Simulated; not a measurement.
# CNOH3, CAM-B3LYP: a self-consistent calculation at fixed positions

Program: an electronic-structure code (development build), plane waves with its own PAW datasets. The system is an isolated atom, molecule or cluster in a periodic box.

## Input

Lengths are in Å, energies in eV and positions fractional. Keys for the starting density, mixing and convergence are left out.

```yaml
crystal:
  lattice:
    - [12.511994, 0.0, 0.0]
    - [0.0, 12.772769, 0.0]
    - [0.0, 0.0, 12.036292]
  atoms:
    - { symbol: C, position: [0.525140404, 0.456775319, 0.497928504] }
    - { symbol: "N", position: [0.423807716, 0.512825208, 0.509942622] }
    - { symbol: O, position: [0.412474577, 0.595946715, 0.467614432] }
    - { symbol: H, position: [0.53553889, 0.405385563, 0.571223472] }
    - { symbol: H, position: [0.587525423, 0.505030316, 0.484550079] }
    - { symbol: H, position: [0.515685423, 0.404053285, 0.428776528] }
kpoints:
  mp_grid: { grid: [1, 1, 1], shift: [0, 0, 0] }
magnetization:
  spin_polarized: false
scf:
  occupations: { method: fermi_dirac }
hamiltonian:
  pseudopotentials: { kind: paw }
  xc: cam_b3lyp
basis:
  ecutwfc: 420
```

## Result

- Free energy: -1250.3981 eV per cell, -208.3997 eV per atom (its zero depends on the PAW datasets)
- Valence electrons: 18
- k-points at the start of the run: 1
- Spin: not polarised

Electrons near each atom are the smooth valence density's integral over a sphere (radii in Å: C 1.06, N 1.02, O 0.95, H 0.66). The spheres may overlap, only waves up to 11 Å⁻¹ are summed, and the values aren't ionic charges.

| Atom | Electrons |
|---|---|
| C 1 | 4.81 |
| N 2 | 5.73 |
| O 3 | 6.01 |
| H 4 | 0.85 |
| H 5 | 0.99 |
| H 6 | 0.88 |

Long-wave Fourier components of the smooth valence density, as its integral over the cell times exp(-iG·r), in electrons:

| h k l | d, Å | Re | Im |
|---|---|---|---|
| 0 1 0 | 12.773 | -16.0 | 1.76 |
| 1 0 0 | 12.512 | -15.8 | -4.06 |
| 0 0 1 | 12.036 | -17.2 | -1.02 |
| 1 1 0 | 8.938 | 16.3 | 2.25 |
| 1 -1 0 | 8.938 | 11.9 | 4.70 |
| 0 1 1 | 8.760 | 16.0 | -0.97 |
| 0 1 -1 | 8.760 | 14.6 | -2.54 |
| 1 0 1 | 8.674 | 14.7 | 4.79 |
| 1 0 -1 | 8.674 | 15.6 | 3.04 |
| 1 1 1 | 7.176 | -15.9 | -3.12 |
| 1 1 -1 | 7.176 | -15.4 | -1.14 |
| 1 -1 1 | 7.176 | -10.5 | -4.94 |
| 1 -1 -1 | 7.176 | -12.2 | -4.25 |
| 0 2 0 | 6.386 | 11.0 | -2.59 |

This state isn't known to be the ground state.
